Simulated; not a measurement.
# RbZn3Ge3, r2SCAN: a self-consistent calculation at fixed positions

Program: an electronic-structure code (development build), plane waves with its own PAW datasets. The cell is a crystal's, with a point defect. It was generated, and needn't be a real material.

## Input

Lengths are in Å, energies in eV and positions fractional. Keys for the starting density, mixing and convergence are left out.

```yaml
crystal:
  lattice:
    - [3.944972, 0.044625, -0.069892]
    - [0.044625, 4.155224, 0.053012]
    - [-0.173366, 0.131495, 10.156503]
  atoms:
    - { symbol: Rb, position: [0.994676, 0.009278, 0.515804] }
    - { symbol: Zn, position: [0.427937, 0.017614, 0.156388] }
    - { symbol: Zn, position: [0.051584, 0.497787, 0.843888] }
    - { symbol: Zn, position: [0.471778, 0.009722, 0.838201] }
    - { symbol: Ge, position: [0.416767, 0.452119, 0.276163] }
    - { symbol: Ge, position: [0.524082, 0.481906, 0.705439] }
    - { symbol: Ge, position: [0.993096, 0.04259, 0.984656] }
kpoints:
  mp_grid: { grid: [5, 4, 2], shift: [0.0, 0.5, 0.0] }
magnetization:
  spin_polarized: false
scf:
  occupations: { method: gaussian, width: 0.0223 }
  lower_state_search: "off"
hamiltonian:
  pseudopotentials: { kind: paw }
  xc: r2scan
basis:
  ecutwfc: 500
```

## Result

- Free energy: -26161.4283 eV per cell, -3737.3469 eV per atom (its zero depends on the PAW datasets)
- Energy extrapolated to zero smearing: -26161.4281 eV per cell
- Valence electrons: 87
- k-points at the start of the run: 20
- Spin: not polarised

Electrons near each atom are the smooth valence density's integral over a sphere (radii in Å: Rb 1.40, Zn 1.40, Ge 1.40). The spheres may overlap, only waves up to 11 Å⁻¹ are summed, and the values aren't ionic charges.

| Atom | Electrons |
|---|---|
| Rb 1 | 7.47 |
| Zn 2 | 11.41 |
| Zn 3 | 11.52 |
| Zn 4 | 11.54 |
| Ge 5 | 12.78 |
| Ge 6 | 13.07 |
| Ge 7 | 13.02 |

Long-wave Fourier components of the smooth valence density, as its integral over the cell times exp(-iG·r), in electrons:

| h k l | d, Å | Re | Im |
|---|---|---|---|
| 0 0 1 | 10.149 | 18.2 | 11.6 |
| 0 0 2 | 5.075 | -16.0 | 7.73 |
| 0 1 0 | 4.153 | 4.23 | -9.74 |
| 1 0 0 | 3.942 | -13.0 | -12.2 |
| 0 1 1 | 3.880 | 12.9 | -9.04 |
| 0 1 -1 | 3.809 | 16.7 | 3.67 |
| 1 0 -1 | 3.719 | 11.9 | -11.1 |
| 1 0 1 | 3.632 | -1.00 | 2.91 |
| 0 0 3 | 3.383 | -8.61 | 7.36 |
| 0 1 2 | 3.256 | 28.2 | -3.49 |
| 0 1 -2 | 3.174 | 26.7 | 6.55 |
| 1 0 -2 | 3.168 | 31.5 | -3.43 |
| 1 0 2 | 3.062 | 36.3 | 17.5 |
| 1 1 0 | 2.892 | 5.25 | 3.15 |

This state isn't known to be the ground state.
